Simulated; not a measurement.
# P2Ni2Eu, PBE +U: a self-consistent calculation at fixed positions

Program: an electronic-structure code (development build), plane waves with its own PAW datasets. The cell is strained, with displaced atoms. It was generated, and needn't be a real material.

## Input

Lengths are in Å, energies in eV and positions fractional. Keys for the starting density, mixing and convergence are left out.

```yaml
crystal:
  lattice:
    - [0.033626, 3.950262, 0.03379]
    - [4.167373, 0.033626, 0.057198]
    - [2.031733, 1.95132, -4.912189]
  atoms:
    - { symbol: P, position: [0.382896, 0.376293, 0.245361] }
    - { symbol: P, position: [0.650995, 0.613159, 0.74476] }
    - { symbol: Ni, position: [0.753024, 0.256691, 0.500283] }
    - { symbol: Ni, position: [0.253598, 0.736613, 0.495699] }
    - { symbol: Eu, position: [0.981766, 0.001613, 0.011648] }
kpoints:
  mp_grid: { grid: [5, 5, 4], shift: [0.0, 0.0, 0.0] }
magnetization:
  spin_polarized: true
scf:
  occupations: { method: fermi_dirac }
hamiltonian:
  pseudopotentials: { kind: paw }
  xc: pbe
  hubbard:
    projectors: all-electron-ortho-atomic
    sites:
      - { species: Eu, l: f, u_eff: 3.74 }
      - { species: Ni, l: d, u_eff: 3.67 }
basis:
  ecutwfc: 420
```

## Result

- Free energy: -21957.6695 eV per cell, -4391.5339 eV per atom (its zero depends on the PAW datasets)
- Energy extrapolated to zero smearing: -21957.6230 eV per cell
- Valence electrons: 63
- k-points at the start of the run: 51
- Spin: collinear
- Total spin moment of the cell: about 6.9 μB

Electrons near each atom are the smooth valence density's integral over a sphere (radii in Å: P 1.39, Ni 1.38, Eu 1.40). The spheres may overlap, only waves up to 11 Å⁻¹ are summed, and the values aren't ionic charges. The spin moments are the program's own, from other spheres that don't overlap.

| Atom | Electrons | Spin moment, μB |
|---|---|---|
| P 1 | 4.68 | -0.02 |
| P 2 | 4.69 | -0.02 |
| Ni 3 | 17.82 | -0.03 |
| Ni 4 | 17.83 | -0.03 |
| Eu 5 | 14.89 | 6.75 |

Long-wave Fourier components of the smooth valence density, as the integral over the cell of the density times exp(-iG·r), in electrons:

| h k l | d, Å | Re | Im |
|---|---|---|---|
| 0 0 1 | 4.956 | -18.9 | -1.39 |
| 0 1 0 | 3.878 | 5.91 | -0.30 |
| 0 1 1 | 3.803 | 10.4 | -1.13 |
| 1 0 0 | 3.690 | 7.98 | 1.68 |
| 1 0 1 | 3.648 | 7.28 | 0.76 |
| 1 1 1 | 2.890 | -14.2 | -0.19 |
| 1 -1 0 | 2.843 | -14.4 | 1.83 |
| 0 1 -1 | 2.624 | 11.5 | 0.55 |
| 1 0 -1 | 2.555 | 10.3 | 1.30 |
| 0 1 2 | 2.555 | 7.58 | -1.24 |
| 1 1 0 | 2.531 | 33.1 | 0.88 |
| 1 0 2 | 2.514 | 10.3 | -0.32 |
| 0 0 2 | 2.478 | 30.4 | -0.69 |
| 1 -1 1 | 2.474 | 32.7 | -0.32 |

This state isn't known to be the ground state.
